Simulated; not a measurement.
# Zr2Pd6Si6, PBE: a self-consistent calculation at fixed positions

Program: an electronic-structure code (development build), plane waves with its own PAW datasets. The cell is disordered. It was generated, and needn't be a real material.

## Input

Lengths are in Å, energies in eV and positions fractional. Keys for the starting density, mixing and convergence are left out.

```yaml
crystal:
  lattice:
    - [5.22842, 0.449294, -0.066499]
    - [-0.165462, 6.620963, -0.194876]
    - [0.082134, 0.163431, 6.793137]
  atoms:
    - { symbol: Zr, position: [0.804307, 0.417184, 0.562004] }
    - { symbol: Zr, position: [0.282866, 0.310395, 0.269754] }
    - { symbol: Pd, position: [0.858732, 0.798914, 0.381065] }
    - { symbol: Pd, position: [0.645108, 0.670805, 0.051127] }
    - { symbol: Pd, position: [0.513848, 0.044639, 0.560666] }
    - { symbol: Pd, position: [0.358884, 0.725272, 0.369301] }
    - { symbol: Pd, position: [0.348912, 0.605733, 0.740289] }
    - { symbol: Pd, position: [0.711149, 0.064985, 0.11593] }
    - { symbol: Si, position: [0.920607, 0.363065, 0.99026] }
    - { symbol: Si, position: [0.378774, 0.943337, 0.894139] }
    - { symbol: Si, position: [0.022184, 0.108762, 0.767799] }
    - { symbol: Si, position: [0.121268, 0.655231, 0.062381] }
    - { symbol: Si, position: [0.916335, 0.778045, 0.74259] }
    - { symbol: Si, position: [0.514833, 0.270236, 0.851093] }
kpoints:
  mp_grid: { grid: [4, 3, 3], shift: [0.5, 0.5, 0.0] }
magnetization:
  spin_polarized: false
scf:
  occupations: { method: fermi_dirac }
  lower_state_search: "off"
hamiltonian:
  pseudopotentials: { kind: paw }
  xc: pbe
basis:
  ecutwfc: 420
```

## Result

- Free energy: -54020.7642 eV per cell, -3858.6260 eV per atom (its zero depends on the PAW datasets)
- Energy extrapolated to zero smearing: -54020.6121 eV per cell
- Valence electrons: 156
- k-points at the start of the run: 18
- Spin: not polarised

Electrons near each atom are the smooth valence density's integral over a sphere (radii in Å: Zr 1.40, Pd 1.40, Si 1.40). The spheres may overlap, only waves up to 11 Å⁻¹ are summed, and the values aren't ionic charges.

| Atom | Electrons |
|---|---|
| Zr 1 | 10.02 |
| Zr 2 | 9.90 |
| Pd 3 | 17.45 |
| Pd 4 | 17.59 |
| Pd 5 | 17.42 |
| Pd 6 | 17.41 |
| Pd 7 | 17.55 |
| Pd 8 | 17.47 |
| Si 9 | 3.81 |
| Si 10 | 3.81 |
| Si 11 | 3.68 |
| Si 12 | 3.69 |
| Si 13 | 3.56 |
| Si 14 | 3.74 |

Long-wave Fourier components of the smooth valence density, as its integral over the cell times exp(-iG·r), in electrons:

| h k l | d, Å | Re | Im |
|---|---|---|---|
| 0 0 1 | 6.795 | -11.9 | -13.4 |
| 0 1 0 | 6.613 | 1.62 | 30.0 |
| 1 0 0 | 5.238 | -31.8 | 14.5 |
| 0 1 -1 | 4.753 | -12.8 | 5.21 |
| 0 1 1 | 4.726 | 3.63 | -15.8 |
| 1 1 0 | 4.234 | -3.58 | 12.1 |
| 1 0 1 | 4.152 | 13.0 | 7.90 |
| 1 0 -1 | 4.145 | -10.9 | 17.0 |
| 1 -1 0 | 3.989 | -6.12 | 23.2 |
| 1 1 -1 | 3.597 | -4.65 | -16.0 |
| 1 1 1 | 3.590 | 12.6 | 6.98 |
| 1 -1 1 | 3.448 | 19.3 | -1.49 |
| 1 -1 -1 | 3.433 | 11.2 | 23.5 |
| 0 0 2 | 3.398 | 6.05 | -6.29 |

This state isn't known to be the ground state.
